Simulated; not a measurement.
# TaAs, LDA: a self-consistent calculation at fixed positions

Program: an electronic-structure code (development build), plane waves with its own PAW datasets. The cell is a known structure type with other elements put in, at an estimated volume. It was generated, and needn't be a real material.

## Input

Lengths are in Å, energies in eV and positions fractional. Keys for the starting density, mixing and convergence are left out.

```yaml
crystal:
  lattice:
    - [0.0, 2.726322, 2.726322]
    - [2.726322, 0.0, 2.726322]
    - [2.726322, 2.726322, 0.0]
  atoms:
    - { symbol: Ta, position: [0.0, 0.0, 0.0] }
    - { symbol: As, position: [0.5, 0.5, 0.5] }
kpoints:
  mp_grid: { grid: [6, 6, 6], shift: [0.0, 0.0, 0.0] }
magnetization:
  spin_polarized: false
scf:
  occupations: { method: fermi_dirac }
  lower_state_search: "off"
hamiltonian:
  pseudopotentials: { kind: paw }
  xc: lda
basis:
  ecutwfc: 420
```

## Result

- Free energy: -14455.9529 eV per cell, -7227.9764 eV per atom (its zero depends on the PAW datasets)
- Energy extrapolated to zero smearing: -14455.9158 eV per cell
- Valence electrons: 28
- k-points at the start of the run: 16
- Spin: not polarised

Electrons near each atom are the smooth valence density's integral over a sphere (radii in Å: Ta 1.40, As 1.40). The spheres may overlap, only waves up to 11 Å⁻¹ are summed, and the values aren't ionic charges.

| Atom | Electrons |
|---|---|
| Ta 1 | 11.00 |
| As 2 | 14.36 |

Long-wave Fourier components of the smooth valence density, as its integral over the cell times exp(-iG·r), in electrons:

| h k l | d, Å | Re | Im |
|---|---|---|---|
| 0 0 1 | 3.148 | -3.53 | 0.00 |
| 0 1 0 | 3.148 | -3.53 | 0.00 |
| 1 0 0 | 3.148 | -3.53 | 0.00 |
| 1 1 1 | 3.148 | -3.53 | 0.00 |
| 0 1 1 | 2.726 | 15.1 | 0.00 |
| 1 0 1 | 2.726 | 15.1 | 0.00 |
| 1 1 0 | 2.726 | 15.1 | 0.00 |
| 0 1 -1 | 1.928 | 10.1 | 0.00 |
| 1 0 -1 | 1.928 | 10.1 | 0.00 |
| 1 1 2 | 1.928 | 10.1 | 0.00 |
| 1 2 1 | 1.928 | 10.1 | 0.00 |
| 1 -1 0 | 1.928 | 10.1 | 0.00 |
| 2 1 1 | 1.928 | 10.1 | 0.00 |
| 0 1 2 | 1.644 | -3.54 | 0.00 |

This state isn't known to be the ground state.
